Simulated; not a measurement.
# Tl3Y3Mg3, PBE: a self-consistent calculation at fixed positions

Program: an electronic-structure code (development build), plane waves with its own PAW datasets. The cell is strained, with displaced atoms. It was generated, and needn't be a real material.

## Input

Lengths are in Å, energies in eV and positions fractional. Keys for the starting density, mixing and convergence are left out.

```yaml
crystal:
  lattice:
    - [3.83464, 6.620346, -0.094532]
    - [-3.671517, 6.526167, -0.08573]
    - [-0.005393, -0.063769, 4.559202]
  atoms:
    - { symbol: Tl, position: [0.339936, 0.304814, 0.493201] }
    - { symbol: Tl, position: [0.681671, 0.670368, 0.529779] }
    - { symbol: "Y", position: [0.545051, 0.462169, 0.013125] }
    - { symbol: "Y", position: [0.456157, 0.977599, 0.008942] }
    - { symbol: "Y", position: [0.99274, 0.571453, 0.030855] }
    - { symbol: Tl, position: [0.002096, 0.995881, 0.99044] }
    - { symbol: Mg, position: [0.254185, 0.769486, 0.508874] }
    - { symbol: Mg, position: [0.754526, 0.96776, 0.504778] }
    - { symbol: Mg, position: [0.031291, 0.233942, 0.503794] }
kpoints:
  mp_grid: { grid: [3, 3, 4], shift: [0.0, 0.5, 0.0] }
magnetization:
  spin_polarized: false
scf:
  occupations: { method: fermi_dirac }
  lower_state_search: "off"
hamiltonian:
  pseudopotentials: { kind: paw }
  xc: pbe
basis:
  ecutwfc: 420
```

## Result

- Free energy: -51652.0774 eV per cell, -5739.1197 eV per atom (its zero depends on the PAW datasets)
- Energy extrapolated to zero smearing: -51652.0273 eV per cell
- Valence electrons: 102
- k-points at the start of the run: 19
- Spin: not polarised

Electrons near each atom are the smooth valence density's integral over a sphere (radii in Å: Tl 1.40, Y 1.40, Mg 1.40). The spheres may overlap, only waves up to 11 Å⁻¹ are summed, and the values aren't ionic charges.

| Atom | Electrons |
|---|---|
| Tl 1 | 11.53 |
| Tl 2 | 11.62 |
| Y 3 | 8.78 |
| Y 4 | 8.88 |
| Y 5 | 8.83 |
| Tl 6 | 11.44 |
| Mg 7 | 8.98 |
| Mg 8 | 9.06 |
| Mg 9 | 9.00 |

Long-wave Fourier components of the smooth valence density, as the integral over the cell of the density times exp(-iG·r), in electrons:

| h k l | d, Å | Re | Im |
|---|---|---|---|
| 1 0 0 | 6.588 | 1.01 | -0.73 |
| 1 1 0 | 6.570 | -3.54 | -1.96 |
| 0 1 0 | 6.448 | 4.91 | 4.45 |
| 0 0 1 | 4.558 | -12.0 | 0.36 |
| 2 1 0 | 3.824 | 7.14 | -8.71 |
| 1 1 -1 | 3.794 | 5.99 | -0.23 |
| 1 0 -1 | 3.776 | 4.29 | 1.50 |
| 1 -1 0 | 3.752 | 15.3 | 4.27 |
| 0 1 -1 | 3.743 | 2.05 | 0.06 |
| 1 2 0 | 3.742 | 8.96 | 6.90 |
| 1 0 1 | 3.721 | 1.40 | 1.16 |
| 0 1 1 | 3.701 | -1.14 | 2.97 |
| 1 1 1 | 3.697 | 9.55 | 2.01 |
| 2 0 0 | 3.294 | 6.91 | -0.63 |

This state isn't known to be the ground state.
